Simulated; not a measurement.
# Au2La, PBE: a self-consistent calculation at fixed positions

Program: an electronic-structure code (development build), plane waves with its own PAW datasets. The cell is a known structure type with other elements put in, at an estimated volume. It was generated, and needn't be a real material.

## Input

Lengths are in Å, energies in eV and positions fractional. Keys for the starting density, mixing and convergence are left out.

```yaml
crystal:
  lattice:
    - [5.023862, 0.0, 0.0]
    - [-2.511931, 4.350796, 0.0]
    - [0.0, 0.0, 3.285158]
  atoms:
    - { symbol: Au, position: [0.3333, 0.6667, 0.5] }
    - { symbol: Au, position: [0.6666, 0.3333, 0.5] }
    - { symbol: La, position: [0.0, 0.0, 0.0] }
kpoints:
  mp_grid: { grid: [4, 4, 6], shift: [0.0, 0.0, 0.0] }
magnetization:
  spin_polarized: false
scf:
  occupations: { method: methfessel_paxton, width: 0.0187 }
  lower_state_search: "off"
hamiltonian:
  pseudopotentials: { kind: paw }
  xc: pbe
basis:
  ecutwfc: 420
```

## Result

- Free energy: -32551.0030 eV per cell, -10850.3343 eV per atom (its zero depends on the PAW datasets)
- Energy extrapolated to zero smearing: -32551.0029 eV per cell
- Valence electrons: 49
- k-points at the start of the run: 28
- Spin: not polarised

Electrons near each atom are the smooth valence density's integral over a sphere (radii in Å: Au 1.40, La 1.40). The spheres may overlap, only waves up to 11 Å⁻¹ are summed, and the values aren't ionic charges.

| Atom | Electrons |
|---|---|
| Au 1 | 17.82 |
| Au 2 | 17.82 |
| La 3 | 8.22 |

Long-wave Fourier components of the smooth valence density, as the integral over the cell of the density times exp(-iG·r), in electrons:

| h k l | d, Å | Re | Im |
|---|---|---|---|
| 0 1 0 | 4.351 | -8.48 | 0.00 |
| 1 0 0 | 4.351 | -8.49 | 0.00 |
| 1 -1 0 | 4.351 | -8.49 | 0.00 |
| 0 0 1 | 3.285 | -20.7 | 0.00 |
| 0 1 1 | 2.622 | 13.3 | 0.00 |
| 0 1 -1 | 2.622 | 13.3 | 0.00 |
| 1 0 1 | 2.622 | 13.3 | 0.00 |
| 1 0 -1 | 2.622 | 13.3 | 0.00 |
| 1 -1 1 | 2.622 | 13.3 | 0.00 |
| 1 -1 -1 | 2.622 | 13.3 | 0.00 |
| 1 1 0 | 2.512 | 22.3 | 0.01 |
| 1 -2 0 | 2.512 | 22.3 | 0.01 |
| 2 -1 0 | 2.512 | 22.3 | 0.01 |
| 0 2 0 | 2.175 | -6.14 | 0.00 |

This state isn't known to be the ground state.
